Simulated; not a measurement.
# Sn2In4Be2, PBE: a self-consistent calculation at fixed positions

Program: an electronic-structure code (development build), plane waves with its own PAW datasets. The cell is a known structure type with other elements put in, at an estimated volume. It was generated, and needn't be a real material.

## Input

Lengths are in Å, energies in eV and positions fractional. Keys for the starting density, mixing and convergence are left out.

```yaml
crystal:
  lattice:
    - [4.144595, 0.0, 0.0]
    - [2.072297, -5.38199, 0.0]
    - [0.0, 0.0, -7.535627]
  atoms:
    - { symbol: Sn, position: [0.05421, 0.89158, 0.75] }
    - { symbol: Sn, position: [0.94579, 0.10842, 0.25] }
    - { symbol: In, position: [0.33619, 0.32762, 0.94503] }
    - { symbol: In, position: [0.66381, 0.67238, 0.44503] }
    - { symbol: In, position: [0.66381, 0.67238, 0.05497] }
    - { symbol: In, position: [0.33619, 0.32762, 0.55497] }
    - { symbol: Be, position: [0.78136, 0.43728, 0.75] }
    - { symbol: Be, position: [0.21864, 0.56272, 0.25] }
kpoints:
  mp_grid: { grid: [5, 4, 3], shift: [0.0, 0.5, 0.5] }
magnetization:
  spin_polarized: false
scf:
  occupations: { method: fermi_dirac, width: 0.0125 }
  lower_state_search: "off"
hamiltonian:
  pseudopotentials: { kind: paw }
  xc: pbe
basis:
  ecutwfc: 420
```

## Result

- Free energy: -34622.1565 eV per cell, -4327.7696 eV per atom (its zero depends on the PAW datasets)
- Energy extrapolated to zero smearing: -34622.1547 eV per cell
- Valence electrons: 84
- k-points at the start of the run: 20
- Spin: not polarised

Electrons near each atom are the smooth valence density's integral over a sphere (radii in Å: Sn 1.40, In 1.40, Be 1.31). The spheres may overlap, only waves up to 11 Å⁻¹ are summed, and the values aren't ionic charges.

| Atom | Electrons |
|---|---|
| Sn 1 | 12.10 |
| Sn 2 | 12.10 |
| In 3 | 11.57 |
| In 4 | 11.57 |
| In 5 | 11.57 |
| In 6 | 11.57 |
| Be 7 | 1.78 |
| Be 8 | 1.78 |

Long-wave Fourier components of the smooth valence density, as its integral over the cell times exp(-iG·r), in electrons:

| h k l | d, Å | Re | Im |
|---|---|---|---|
| 0 1 0 | 5.382 | -4.72 | 0.00 |
| 0 1 1 | 4.380 | -0.64 | 0.00 |
| 0 1 -1 | 4.380 | 0.64 | 0.00 |
| 1 0 0 | 3.868 | 0.02 | 0.00 |
| 1 1 0 | 3.868 | 0.03 | 0.00 |
| 0 0 2 | 3.768 | 6.60 | 0.00 |
| 1 0 1 | 3.441 | 14.3 | 0.00 |
| 1 0 -1 | 3.441 | -14.3 | 0.00 |
| 1 1 1 | 3.441 | -14.3 | 0.00 |
| 1 1 -1 | 3.441 | 14.3 | 0.00 |
| 0 1 2 | 3.087 | -23.0 | 0.00 |
| 0 1 -2 | 3.087 | -23.0 | 0.00 |
| 1 2 0 | 2.713 | 34.7 | 0.00 |
| 1 -1 0 | 2.713 | 34.7 | 0.00 |

This state isn't known to be the ground state.
